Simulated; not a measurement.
# Fe4B4, a composed functional: a self-consistent calculation at fixed positions

Program: an electronic-structure code (development build), plane waves with its own PAW datasets. The cell is a known structure type with other elements put in, then strained and with its atoms displaced. It was generated, and needn't be a real material.

## Input

Lengths are in Å, energies in eV and positions fractional. Keys for the starting density, mixing and convergence are left out.

```yaml
crystal:
  lattice:
    - [4.045085, 0.019595, 0.015384]
    - [0.026022, 5.374551, -0.141432]
    - [0.011834, -0.081925, 3.129374]
  atoms:
    - { symbol: Fe, position: [0.1109, 0.196928, 0.231232] }
    - { symbol: Fe, position: [0.855485, 0.796072, 0.719449] }
    - { symbol: Fe, position: [0.626586, 0.329698, 0.741631] }
    - { symbol: Fe, position: [0.41488, 0.682526, 0.224371] }
    - { symbol: B, position: [0.639471, 0.023885, 0.201681] }
    - { symbol: B, position: [0.326903, 0.985298, 0.751017] }
    - { symbol: B, position: [0.135211, 0.463501, 0.727328] }
    - { symbol: B, position: [0.844093, 0.531148, 0.275044] }
kpoints:
  mp_grid: { grid: [5, 4, 6], shift: [0.0, 0.5, 0.5] }
magnetization:
  spin_polarized: false
scf:
  occupations: { method: fermi_dirac, width: 0.0339 }
  lower_state_search: "off"
hamiltonian:
  pseudopotentials: { kind: paw }
  xc: { exchange: b88, correlation: none }
basis:
  ecutwfc: 420
```

## Result

- Free energy: -18424.6522 eV per cell, -2303.0815 eV per atom (its zero depends on the PAW datasets)
- Energy extrapolated to zero smearing: -18424.6316 eV per cell
- Valence electrons: 76
- k-points at the start of the run: 60
- Spin: not polarised

Electrons near each atom are the smooth valence density's integral over a sphere (radii in Å: Fe 1.40, B 1.15). The spheres may overlap, only waves up to 11 Å⁻¹ are summed, and the values aren't ionic charges.

| Atom | Electrons |
|---|---|
| Fe 1 | 16.51 |
| Fe 2 | 16.52 |
| Fe 3 | 16.46 |
| Fe 4 | 16.47 |
| B 5 | 3.12 |
| B 6 | 3.06 |
| B 7 | 3.20 |
| B 8 | 3.45 |

Long-wave Fourier components of the smooth valence density, as its integral over the cell times exp(-iG·r), in electrons:

| h k l | d, Å | Re | Im |
|---|---|---|---|
| 0 1 0 | 5.369 | -3.92 | 0.47 |
| 1 0 0 | 4.045 | -2.12 | 4.59 |
| 1 1 0 | 3.246 | 6.39 | -5.44 |
| 1 -1 0 | 3.215 | 13.4 | 1.90 |
| 0 0 1 | 3.126 | 0.42 | 0.04 |
| 0 1 -1 | 2.765 | 1.06 | 0.05 |
| 0 2 0 | 2.684 | -26.0 | 0.18 |
| 0 1 1 | 2.642 | -0.76 | -2.34 |
| 1 0 1 | 2.483 | -25.1 | -3.12 |
| 1 0 -1 | 2.464 | 21.6 | -3.49 |
| 1 -1 1 | 2.285 | 25.5 | 2.34 |
| 1 1 -1 | 2.281 | 25.5 | -2.73 |
| 1 2 0 | 2.247 | -17.6 | -2.57 |
| 1 -2 0 | 2.226 | 14.4 | -1.28 |

This state isn't known to be the ground state.
